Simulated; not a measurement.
# O4Al2Rb2Si2DyAu2, PBE: a self-consistent calculation at fixed positions

Program: an electronic-structure code (development build), plane waves with its own PAW datasets. The cell is a stack of two films. It was generated, and needn't be a real material.

## Input

Lengths are in Å, energies in eV and positions fractional. Keys for the starting density, mixing and convergence are left out.

```yaml
crystal:
  lattice:
    - [5.780201, -0.127486, -0.172329]
    - [-2.96116, 5.215287, 0.088834]
    - [-0.242078, 0.006229, 8.163906]
  atoms:
    - { symbol: O, position: [0.225922, 0.901374, 0.508971] }
    - { symbol: O, position: [0.186379, 0.441764, 0.522713] }
    - { symbol: O, position: [0.72019, 0.357739, 0.508984] }
    - { symbol: O, position: [0.016413, 0.555224, 0.223642] }
    - { symbol: Al, position: [0.02748, 0.544281, 0.442186] }
    - { symbol: Al, position: [0.026093, 0.566141, 0.046813] }
    - { symbol: Rb, position: [0.374846, 0.250156, 0.139169] }
    - { symbol: Rb, position: [0.713755, 0.883931, 0.293705] }
    - { symbol: Si, position: [0.173349, 0.184255, 0.711549] }
    - { symbol: Si, position: [0.43666, 0.980892, 0.699246] }
    - { symbol: Dy, position: [0.802124, 0.593084, 0.714512] }
    - { symbol: Au, position: [0.274548, 0.525339, 0.912633] }
    - { symbol: Au, position: [0.839391, 0.109877, 0.908372] }
kpoints:
  mp_grid: { grid: [4, 4, 3], shift: [0.0, 0.0, 0.5] }
magnetization:
  spin_polarized: false
scf:
  occupations: { method: fermi_dirac }
  lower_state_search: "off"
hamiltonian:
  pseudopotentials: { kind: paw }
  xc: pbe
basis:
  ecutwfc: 420
```

## Result

- Free energy: -48050.2789 eV per cell, -3696.1753 eV per atom (its zero depends on the PAW datasets)
- Energy extrapolated to zero smearing: -48049.8593 eV per cell
- Valence electrons: 114
- k-points at the start of the run: 26
- Spin: not polarised

Electrons near each atom are the smooth valence density's integral over a sphere (radii in Å: O 0.95, Al 1.40, Rb 1.40, Si 1.40, Dy 1.40, Au 1.40). The spheres may overlap, only waves up to 11 Å⁻¹ are summed, and the values aren't ionic charges.

| Atom | Electrons |
|---|---|
| O 1 | 5.69 |
| O 2 | 5.83 |
| O 3 | 5.78 |
| O 4 | 5.96 |
| Al 5 | 5.88 |
| Al 6 | 5.21 |
| Rb 7 | 7.56 |
| Rb 8 | 7.46 |
| Si 9 | 3.41 |
| Si 10 | 3.51 |
| Dy 11 | 18.04 |
| Au 12 | 18.36 |
| Au 13 | 18.06 |

Long-wave Fourier components of the smooth valence density, as its integral over the cell times exp(-iG·r), in electrons:

| h k l | d, Å | Re | Im |
|---|---|---|---|
| 0 0 1 | 8.153 | 10.6 | 24.0 |
| 0 1 0 | 5.149 | -21.4 | -2.88 |
| 1 -1 0 | 5.112 | -4.93 | 10.8 |
| 1 0 0 | 4.959 | 14.7 | 5.70 |
| 1 -1 -1 | 4.437 | 5.22 | 25.3 |
| 0 1 -1 | 4.354 | 2.29 | 1.60 |
| 0 1 1 | 4.353 | -0.08 | -19.1 |
| 1 0 -1 | 4.337 | 9.42 | -9.84 |
| 1 -1 1 | 4.233 | 4.07 | 30.0 |
| 1 0 1 | 4.143 | -7.84 | 1.90 |
| 0 0 2 | 4.077 | 2.26 | 10.9 |
| 1 -1 -2 | 3.272 | 24.9 | 20.6 |
| 1 0 -2 | 3.231 | -1.28 | -21.9 |
| 0 1 -2 | 3.197 | 1.43 | -19.5 |

This state isn't known to be the ground state.
